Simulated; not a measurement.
# Ba2Na2O6B2, r2SCAN: a self-consistent calculation at fixed positions

Program: an electronic-structure code (development build), plane waves with its own PAW datasets. The cell is strained, with displaced atoms. It was generated, and needn't be a real material.

## Input

Lengths are in Å, energies in eV and positions fractional. Keys for the starting density, mixing and convergence are left out.

```yaml
crystal:
  lattice:
    - [4.790692, 2.926453, 0.077574]
    - [4.713686, -2.793962, 0.04421]
    - [0.867232, -0.023483, -6.207776]
  atoms:
    - { symbol: Ba, position: [0.661268, 0.63877, 0.265083] }
    - { symbol: Ba, position: [0.384602, 0.326925, 0.747664] }
    - { symbol: Na, position: [0.014797, 0.964617, 0.004283] }
    - { symbol: Na, position: [0.003039, 0.986375, 0.489693] }
    - { symbol: O, position: [0.827955, 0.783559, 0.786662] }
    - { symbol: O, position: [0.22888, 0.231252, 0.185413] }
    - { symbol: O, position: [0.835285, 0.356769, 0.676163] }
    - { symbol: O, position: [0.625303, 0.161928, 0.316112] }
    - { symbol: O, position: [0.210593, 0.597957, 0.240994] }
    - { symbol: O, position: [0.366834, 0.812917, 0.729377] }
    - { symbol: B, position: [0.654724, 0.676124, 0.736288] }
    - { symbol: B, position: [0.34623, 0.345648, 0.246081] }
kpoints:
  mp_grid: { grid: [4, 4, 3], shift: [0.0, 0.5, 0.5] }
magnetization:
  spin_polarized: false
scf:
  occupations: { method: fermi_dirac }
  lower_state_search: "off"
hamiltonian:
  pseudopotentials: { kind: paw }
  xc: r2scan
basis:
  ecutwfc: 500
```

## Result

- Free energy: -18644.4075 eV per cell, -1553.7006 eV per atom (its zero depends on the PAW datasets)
- Energy extrapolated to zero smearing: -18644.4075 eV per cell
- Valence electrons: 80
- k-points at the start of the run: 24
- Spin: not polarised

Electrons near each atom are the smooth valence density's integral over a sphere (radii in Å: Ba 1.40, Na 1.40, O 0.95, B 1.15). The spheres may overlap, only waves up to 11 Å⁻¹ are summed, and the values aren't ionic charges.

| Atom | Electrons |
|---|---|
| Ba 1 | 7.37 |
| Ba 2 | 7.39 |
| Na 3 | 8.37 |
| Na 4 | 8.48 |
| O 5 | 5.81 |
| O 6 | 6.05 |
| O 7 | 5.70 |
| O 8 | 5.80 |
| O 9 | 6.05 |
| O 10 | 5.81 |
| B 11 | 4.26 |
| B 12 | 6.65 |

Long-wave Fourier components of the smooth valence density, as its integral over the cell times exp(-iG·r), in electrons:

| h k l | d, Å | Re | Im |
|---|---|---|---|
| 0 0 1 | 6.218 | -2.72 | -0.59 |
| 1 0 0 | 4.953 | 5.09 | -1.11 |
| 0 1 0 | 4.828 | 5.29 | 0.79 |
| 1 1 0 | 4.713 | 8.32 | 4.37 |
| 1 1 1 | 4.007 | 2.89 | 3.46 |
| 1 0 1 | 3.985 | -4.10 | -4.48 |
| 0 1 1 | 3.958 | -5.61 | 4.65 |
| 1 0 -1 | 3.772 | 8.30 | -6.43 |
| 0 1 -1 | 3.684 | 6.95 | 1.19 |
| 1 1 -1 | 3.547 | -11.9 | 1.07 |
| 0 0 2 | 3.109 | -19.1 | -2.56 |
| 1 -1 0 | 2.859 | 13.2 | -2.47 |
| 2 1 0 | 2.788 | 15.2 | -0.38 |
| 1 1 2 | 2.760 | 7.68 | -0.50 |

This state isn't known to be the ground state.
